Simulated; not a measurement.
# Sr2GaTaO6, a composed functional: a self-consistent calculation at fixed positions

Program: an electronic-structure code (development build), plane waves with its own PAW datasets. The cell is strained, with displaced atoms. It was generated, and needn't be a real material.

## Input

Lengths are in Å, energies in eV and positions fractional. Keys for the starting density, mixing and convergence are left out.

```yaml
crystal:
  lattice:
    - [0.037611, 5.462005, 0.011614]
    - [5.383822, 0.037611, -0.039904]
    - [2.738969, 2.741585, -3.819806]
  atoms:
    - { symbol: Sr, position: [0.793581, 0.288728, 0.457699] }
    - { symbol: Sr, position: [0.242786, 0.82396, 0.435798] }
    - { symbol: Ga, position: [0.971416, 0.999618, 0.996458] }
    - { symbol: Ta, position: [0.495241, 0.519272, 0.001006] }
    - { symbol: O, position: [0.269693, 0.265049, 0.503751] }
    - { symbol: O, position: [0.752224, 0.762249, 0.485928] }
    - { symbol: O, position: [0.228098, 0.278411, 0.986857] }
    - { symbol: O, position: [0.276391, 0.775926, 0.995061] }
    - { symbol: O, position: [0.759014, 0.679622, 0.029469] }
    - { symbol: O, position: [0.74701, 0.209112, 0.98964] }
kpoints:
  mp_grid: { grid: [4, 4, 5], shift: [0.0, 0.5, 0.0] }
magnetization:
  spin_polarized: false
scf:
  occupations: { method: fermi_dirac, width: 0.0312 }
  lower_state_search: "off"
hamiltonian:
  pseudopotentials: { kind: paw }
  xc:
    exchange: { pbe: { weight: 1.0, kappa: 0.573, mu: 0.1534 } }
    correlation: lyp
basis:
  ecutwfc: 420
```

## Result

- Free energy: -23954.1522 eV per cell, -2395.4152 eV per atom (its zero depends on the PAW datasets)
- Energy extrapolated to zero smearing: -23954.1522 eV per cell
- Valence electrons: 82
- k-points at the start of the run: 40
- Spin: not polarised

Electrons near each atom are the smooth valence density's integral over a sphere (radii in Å: Sr 1.40, Ga 1.40, Ta 1.40, O 0.95). The spheres may overlap, only waves up to 11 Å⁻¹ are summed, and the values aren't ionic charges.

| Atom | Electrons |
|---|---|
| Sr 1 | 8.23 |
| Sr 2 | 8.21 |
| Ga 3 | 14.04 |
| Ta 4 | 12.68 |
| O 5 | 5.83 |
| O 6 | 5.83 |
| O 7 | 5.78 |
| O 8 | 5.88 |
| O 9 | 5.92 |
| O 10 | 5.91 |

Long-wave Fourier components of the smooth valence density, as its integral over the cell times exp(-iG·r), in electrons:

| h k l | d, Å | Re | Im |
|---|---|---|---|
| 1 0 0 | 4.447 | 2.97 | 1.53 |
| 1 0 1 | 4.428 | 0.88 | 1.18 |
| 0 1 1 | 4.426 | 2.31 | 1.30 |
| 0 1 0 | 4.364 | 1.92 | 0.15 |
| 1 1 1 | 3.861 | 15.9 | 0.60 |
| 1 -1 0 | 3.807 | 16.2 | 0.83 |
| 0 0 1 | 3.805 | 17.0 | -4.10 |
| 2 0 1 | 2.731 | 13.3 | 4.04 |
| 1 1 2 | 2.720 | 13.1 | 3.66 |
| 1 -1 -1 | 2.710 | 13.4 | 2.74 |
| 1 1 0 | 2.700 | 12.9 | -2.96 |
| 0 2 1 | 2.692 | 14.9 | -7.97 |
| 1 -1 1 | 2.673 | 10.7 | 5.80 |
| 2 1 2 | 2.333 | 2.19 | 3.26 |

This state isn't known to be the ground state.
